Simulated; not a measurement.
# CsCd4As3, HSE06: a self-consistent calculation at fixed positions

Program: an electronic-structure code (development build), plane waves with its own PAW datasets. The cell is a known structure type with other elements put in, at an estimated volume. It was generated, and needn't be a real material.

## Input

Lengths are in Å, energies in eV and positions fractional. Keys for the starting density, mixing and convergence are left out.

```yaml
crystal:
  lattice:
    - [4.507778, 0.0, 0.0]
    - [0.0, 4.507778, 0.0]
    - [0.0, 0.0, 11.402934]
  atoms:
    - { symbol: Cs, position: [0.0, 0.0, 0.5] }
    - { symbol: Cd, position: [0.0, 0.5, 0.15487] }
    - { symbol: Cd, position: [0.5, 0.0, 0.15487] }
    - { symbol: Cd, position: [0.0, 0.5, 0.84513] }
    - { symbol: Cd, position: [0.5, 0.0, 0.84513] }
    - { symbol: As, position: [0.5, 0.5, 0.28373] }
    - { symbol: As, position: [0.5, 0.5, 0.71627] }
    - { symbol: As, position: [0.0, 0.0, 0.0] }
kpoints:
  mp_grid: { grid: [3, 3, 1], shift: [0, 0, 0] }
magnetization:
  spin_polarized: false
scf:
  occupations: { method: fermi_dirac }
hamiltonian:
  pseudopotentials: { kind: paw }
  xc: hse06
basis:
  ecutwfc: 420
```

## Result

The hybrid ran on the mesh above. Its free energy and density were then corrected to a 4×4×2 mesh, by adding the change that a PBE run showed between the two meshes.

- Free energy: -53282.3832 eV per cell, -6660.2979 eV per atom (its zero depends on the PAW datasets)
- Valence electrons: 134
- k-points at the start of the run: 3
- Spin: not polarised

Electrons near each atom are the smooth valence density's integral over a sphere (radii in Å: Cs 1.40, Cd 1.40, As 1.40). The spheres may overlap, only waves up to 11 Å⁻¹ are summed, and the values aren't ionic charges.

| Atom | Electrons |
|---|---|
| Cs 1 | 6.67 |
| Cd 2 | 18.73 |
| Cd 3 | 18.73 |
| Cd 4 | 18.73 |
| Cd 5 | 18.73 |
| As 6 | 14.06 |
| As 7 | 14.06 |
| As 8 | 14.10 |

Long-wave Fourier components of the smooth valence density, as its integral over the cell times exp(-iG·r), in electrons:

| h k l | d, Å | Re | Im |
|---|---|---|---|
| 0 0 1 | 11.403 | 43.8 | 0.00 |
| 0 0 2 | 5.702 | -30.6 | 0.00 |
| 0 1 0 | 4.508 | -7.31 | 0.00 |
| 1 0 0 | 4.508 | -7.31 | 0.00 |
| 0 1 1 | 4.192 | 12.3 | 0.00 |
| 0 1 -1 | 4.192 | 12.3 | 0.00 |
| 1 0 1 | 4.192 | 12.3 | 0.00 |
| 1 0 -1 | 4.192 | 12.3 | 0.00 |
| 0 0 3 | 3.801 | -38.9 | 0.00 |
| 0 1 2 | 3.536 | 35.4 | 0.00 |
| 0 1 -2 | 3.536 | 35.4 | 0.00 |
| 1 0 2 | 3.536 | 35.4 | 0.00 |
| 1 0 -2 | 3.536 | 35.4 | 0.00 |
| 1 1 0 | 3.188 | -21.1 | 0.00 |

This state isn't known to be the ground state.
